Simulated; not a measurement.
# AuCuN3O6, r2SCAN +U: a self-consistent calculation at fixed positions

Program: an electronic-structure code (development build), plane waves with its own PAW datasets. The cell is a known structure type with other elements put in, at an estimated volume. It was generated, and needn't be a real material.

## Input

Lengths are in Å, energies in eV and positions fractional. Keys for the starting density, mixing and convergence are left out.

```yaml
crystal:
  lattice:
    - [4.94937, 0.0, 0.0]
    - [0.0, 4.94937, 0.0]
    - [0.0, 0.0, 4.94937]
  atoms:
    - { symbol: Au, position: [0.0, 0.0, 0.0] }
    - { symbol: Cu, position: [0.5, 0.5, 0.5], spin: 1.0 }
    - { symbol: "N", position: [0.0, 0.5, 0.5] }
    - { symbol: "N", position: [0.5, 0.0, 0.5] }
    - { symbol: "N", position: [0.5, 0.5, 0.0] }
    - { symbol: O, position: [0.0, 0.24, 0.5] }
    - { symbol: O, position: [0.0, 0.76, 0.5] }
    - { symbol: O, position: [0.5, 0.0, 0.24] }
    - { symbol: O, position: [0.5, 0.0, 0.76] }
    - { symbol: O, position: [0.24, 0.5, 0.0] }
    - { symbol: O, position: [0.76, 0.5, 0.0] }
kpoints:
  mp_grid: { grid: [4, 4, 4], shift: [0.5, 0.5, 0.5] }
magnetization:
  spin_polarized: true
scf:
  occupations: { method: fermi_dirac }
hamiltonian:
  pseudopotentials: { kind: paw }
  xc: r2scan
  hubbard:
    sites:
      - { species: Cu, l: d, u_eff: 6.96 }
      - { species: O, l: p, u_eff: 1.23 }
    projectors: all-electron-ortho-atomic
basis:
  ecutwfc: 500
```

## Result

- Free energy: -24329.3249 eV per cell, -2211.7568 eV per atom (its zero depends on the PAW datasets)
- Energy extrapolated to zero smearing: -24329.2734 eV per cell
- Valence electrons: 89
- k-points at the start of the run: 4
- Spin: collinear
- Total spin moment of the cell: about 4.7 μB

Electrons near each atom are the smooth valence density's integral over a sphere (radii in Å: Au 1.40, Cu 1.40, N 1.02, O 0.95). The spheres may overlap, only waves up to 11 Å⁻¹ are summed, and the values aren't ionic charges. The spin moments are the program's own, from other spheres that don't overlap.

| Atom | Electrons | Spin moment, μB |
|---|---|---|
| Au 1 | 17.55 | 0.05 |
| Cu 2 | 18.07 | 0.06 |
| N 3 | 5.71 | 0.48 |
| N 4 | 5.71 | 0.48 |
| N 5 | 5.71 | 0.48 |
| O 6 | 5.80 | 0.20 |
| O 7 | 5.80 | 0.20 |
| O 8 | 5.80 | 0.20 |
| O 9 | 5.80 | 0.20 |
| O 10 | 5.80 | 0.20 |
| O 11 | 5.80 | 0.20 |

Long-wave Fourier components of the smooth valence density, as its integral over the cell times exp(-iG·r), in electrons:

| h k l | d, Å | Re | Im |
|---|---|---|---|
| 0 0 1 | 4.949 | -4.65 | 0.00 |
| 0 1 0 | 4.949 | -4.65 | 0.00 |
| 1 0 0 | 4.949 | -4.65 | 0.00 |
| 0 1 1 | 3.500 | 15.8 | 0.00 |
| 0 1 -1 | 3.500 | 15.8 | 0.00 |
| 1 0 1 | 3.500 | 15.8 | 0.00 |
| 1 0 -1 | 3.500 | 15.8 | 0.00 |
| 1 1 0 | 3.500 | 15.8 | 0.00 |
| 1 -1 0 | 3.500 | 15.8 | 0.00 |
| 1 1 1 | 2.857 | 4.22 | 0.00 |
| 1 1 -1 | 2.857 | 4.22 | 0.00 |
| 1 -1 1 | 2.857 | 4.22 | 0.00 |
| 1 -1 -1 | 2.857 | 4.22 | 0.00 |
| 0 0 2 | 2.475 | 38.0 | 0.00 |

This state isn't known to be the ground state.
